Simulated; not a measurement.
# B4Y2Ir5Ru, a composed functional: a self-consistent calculation at fixed positions

Program: an electronic-structure code (development build), plane waves with its own PAW datasets. The cell is a crystal's, with a point defect. It was generated, and needn't be a real material.

## Input

Lengths are in Å, energies in eV and positions fractional. Keys for the starting density, mixing and convergence are left out.

```yaml
crystal:
  lattice:
    - [2.70529, 4.533951, -0.004638]
    - [5.181935, 0.117267, 2.931129]
    - [0.107606, -0.032417, -5.981437]
  atoms:
    - { symbol: B, position: [0.648878, 0.666494, 0.846871] }
    - { symbol: B, position: [0.698919, 0.644649, 0.334233] }
    - { symbol: B, position: [0.336645, 0.340853, 0.653404] }
    - { symbol: B, position: [0.346244, 0.315246, 0.153012] }
    - { symbol: "Y", position: [0.996423, 0.004341, 0.007419] }
    - { symbol: "Y", position: [0.01469, 0.979503, 0.476605] }
    - { symbol: Ir, position: [0.48342, 0.020203, 0.250039] }
    - { symbol: Ir, position: [0.494164, 0.006975, 0.769418] }
    - { symbol: Ir, position: [0.484248, 0.513237, 0.532395] }
    - { symbol: Ir, position: [0.486841, 0.521491, 0.011067] }
    - { symbol: Ir, position: [0.977247, 0.49547, 0.494429] }
    - { symbol: Ru, position: [0.001096, 0.507486, 0.99827] }
kpoints:
  mp_grid: { grid: [4, 4, 4], shift: [0.0, 0.0, 0.0] }
magnetization:
  spin_polarized: false
scf:
  occupations: { method: tetrahedron }
  lower_state_search: "off"
hamiltonian:
  pseudopotentials: { kind: paw }
  xc: { exchange: pbe, correlation: none }
basis:
  ecutwfc: 420
```

## Result

- Free energy: -73039.0524 eV per cell, -6086.5877 eV per atom (its zero depends on the PAW datasets)
- Valence electrons: 135
- k-points at the start of the run: 36
- Spin: not polarised

Electrons near each atom are the smooth valence density's integral over a sphere (radii in Å: B 1.15, Y 1.40, Ir 1.40, Ru 1.40). The spheres may overlap, only waves up to 11 Å⁻¹ are summed, and the values aren't ionic charges.

| Atom | Electrons |
|---|---|
| B 1 | 3.88 |
| B 2 | 3.67 |
| B 3 | 3.77 |
| B 4 | 3.82 |
| Y 5 | 9.25 |
| Y 6 | 9.20 |
| Ir 7 | 16.92 |
| Ir 8 | 16.81 |
| Ir 9 | 16.87 |
| Ir 10 | 16.75 |
| Ir 11 | 16.93 |
| Ru 12 | 15.97 |

Long-wave Fourier components of the smooth valence density, as its integral over the cell times exp(-iG·r), in electrons:

| h k l | d, Å | Re | Im |
|---|---|---|---|
| 0 0 1 | 5.034 | 1.59 | -0.28 |
| 0 1 -1 | 4.891 | 3.82 | 3.58 |
| 1 1 0 | 4.596 | -14.6 | -1.44 |
| 1 0 0 | 4.481 | -16.0 | -2.84 |
| 0 1 0 | 4.443 | -14.9 | 1.38 |
| 1 0 1 | 3.966 | -2.73 | -4.55 |
| 1 1 -1 | 3.948 | -0.96 | 0.27 |
| 1 1 1 | 3.023 | -0.82 | 2.10 |
| 0 1 -2 | 2.990 | -42.5 | -3.33 |
| 1 2 -1 | 2.953 | -2.56 | 0.23 |
| 1 0 -1 | 2.949 | -1.47 | 2.02 |
| 1 -1 1 | 2.898 | -3.26 | 2.94 |
| 0 1 1 | 2.688 | 0.48 | -1.41 |
| 2 1 0 | 2.639 | -3.64 | -2.95 |

This state isn't known to be the ground state.
